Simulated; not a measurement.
# Fe2O4, r2SCAN: a self-consistent calculation at fixed positions

Program: an electronic-structure code (development build), plane waves with its own PAW datasets. The cell is a known structure type with other elements put in, at an estimated volume. It was generated, and needn't be a real material.

## Input

Lengths are in Å, energies in eV and positions fractional. Keys for the starting density, mixing and convergence are left out.

```yaml
crystal:
  lattice:
    - [4.49127087, 0.0, 0.0]
    - [0.0, 4.49127087, 0.0]
    - [0.0, 0.0, 2.95234444]
  atoms:
    - { symbol: Fe, position: [0.0, 0.0, 0.0], spin: 4.0 }
    - { symbol: Fe, position: [0.5, 0.5, 0.5], spin: 4.0 }
    - { symbol: O, position: [0.304, 0.304, 0.0] }
    - { symbol: O, position: [0.696, 0.696, 0.0] }
    - { symbol: O, position: [0.804, 0.196, 0.5] }
    - { symbol: O, position: [0.196, 0.804, 0.5] }
kpoints:
  mp_grid: { grid: [4, 4, 6], shift: [0.0, 0.0, 0.0] }
magnetization:
  spin_polarized: true
scf:
  occupations: { method: gaussian, width: 0.0211 }
hamiltonian:
  pseudopotentials: { kind: paw }
  xc: r2scan
basis:
  ecutwfc: 500
```

## Result

- Free energy: -11243.6457 eV per cell, -1873.9410 eV per atom (its zero depends on the PAW datasets)
- Energy extrapolated to zero smearing: -11243.6455 eV per cell
- Valence electrons: 56
- k-points at the start of the run: 24
- Spin: collinear
- Total spin moment of the cell: about 8.0 μB

Electrons near each atom are the smooth valence density's integral over a sphere (radii in Å: Fe 1.40, O 0.95). The spheres may overlap, only waves up to 11 Å⁻¹ are summed, and the values aren't ionic charges. The spin moments are the program's own, from other spheres that don't overlap.

| Atom | Electrons | Spin moment, μB |
|---|---|---|
| Fe 1 | 16.39 | 3.31 |
| Fe 2 | 16.39 | 3.31 |
| O 3 | 5.69 | 0.19 |
| O 4 | 5.69 | 0.19 |
| O 5 | 5.69 | 0.19 |
| O 6 | 5.69 | 0.19 |

Long-wave Fourier components of the smooth valence density, as its integral over the cell times exp(-iG·r), in electrons:

| h k l | d, Å | Re | Im |
|---|---|---|---|
| 1 1 0 | 3.176 | 24.8 | 0.00 |
| 1 -1 0 | 3.176 | 24.8 | 0.00 |
| 0 1 1 | 2.467 | 14.6 | 0.00 |
| 0 1 -1 | 2.467 | 14.6 | 0.00 |
| 1 0 1 | 2.467 | 14.6 | 0.00 |
| 1 0 -1 | 2.467 | 14.6 | 0.00 |
| 0 2 0 | 2.246 | 7.64 | 0.00 |
| 2 0 0 | 2.246 | 7.64 | 0.00 |
| 1 1 1 | 2.162 | -11.9 | 0.00 |
| 1 1 -1 | 2.162 | -11.9 | 0.00 |
| 1 -1 1 | 2.162 | 11.9 | 0.00 |
| 1 -1 -1 | 2.162 | 11.9 | 0.00 |
| 1 2 0 | 2.009 | 7.20 | 0.00 |
| 1 -2 0 | 2.009 | -7.20 | 0.00 |

This state isn't known to be the ground state.
